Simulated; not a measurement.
# Yb2Tl2, PBE: a self-consistent calculation at fixed positions

Program: an electronic-structure code (development build), plane waves with its own PAW datasets. The cell is strained, with displaced atoms. It was generated, and needn't be a real material.

## Input

Lengths are in Å, energies in eV and positions fractional. Keys for the starting density, mixing and convergence are left out.

```yaml
crystal:
  lattice:
    - [7.72664, -0.006486, 0.005831]
    - [-0.003243, 3.875491, 0.014695]
    - [0.002915, 0.014695, 3.843779]
  atoms:
    - { symbol: Yb, position: [0.230284, 0.52213, 0.458908] }
    - { symbol: Yb, position: [0.742436, 0.523484, 0.524046] }
    - { symbol: Tl, position: [0.987766, 0.916999, 0.965226] }
    - { symbol: Tl, position: [0.510457, 0.952417, 0.998305] }
kpoints:
  mp_grid: { grid: [3, 5, 5], shift: [0.0, 0.5, 0.5] }
magnetization:
  spin_polarized: false
scf:
  occupations: { method: fermi_dirac }
  lower_state_search: "off"
hamiltonian:
  pseudopotentials: { kind: paw }
  xc: pbe
basis:
  ecutwfc: 420
```

## Result

- Free energy: -50479.7130 eV per cell, -12619.9283 eV per atom (its zero depends on the PAW datasets)
- Energy extrapolated to zero smearing: -50479.6240 eV per cell
- Valence electrons: 74
- k-points at the start of the run: 38
- Spin: not polarised

Electrons near each atom are the smooth valence density's integral over a sphere (radii in Å: Yb 1.40, Tl 1.40). The spheres may overlap, only waves up to 11 Å⁻¹ are summed, and the values aren't ionic charges.

| Atom | Electrons |
|---|---|
| Yb 1 | 21.99 |
| Yb 2 | 22.04 |
| Tl 3 | 11.41 |
| Tl 4 | 11.36 |

Long-wave Fourier components of the smooth valence density, as its integral over the cell times exp(-iG·r), in electrons:

| h k l | d, Å | Re | Im |
|---|---|---|---|
| 1 0 0 | 7.727 | 1.69 | 1.82 |
| 0 1 0 | 3.875 | -21.0 | 12.3 |
| 2 0 0 | 3.863 | -19.3 | -6.16 |
| 0 0 1 | 3.844 | -19.2 | 0.04 |
| 1 -1 0 | 3.466 | -1.42 | -0.88 |
| 1 1 0 | 3.462 | -2.68 | 2.73 |
| 1 0 1 | 3.443 | -8.78 | 1.55 |
| 1 0 -1 | 3.439 | 5.81 | -0.34 |
| 0 1 1 | 2.740 | 40.7 | 3.32 |
| 2 -1 0 | 2.738 | 40.8 | 4.78 |
| 2 1 0 | 2.734 | 41.8 | 5.75 |
| 2 0 1 | 2.727 | 40.8 | 8.12 |
| 2 0 -1 | 2.723 | 42.6 | 2.34 |
| 0 1 -1 | 2.719 | 41.4 | -2.37 |

This state isn't known to be the ground state.
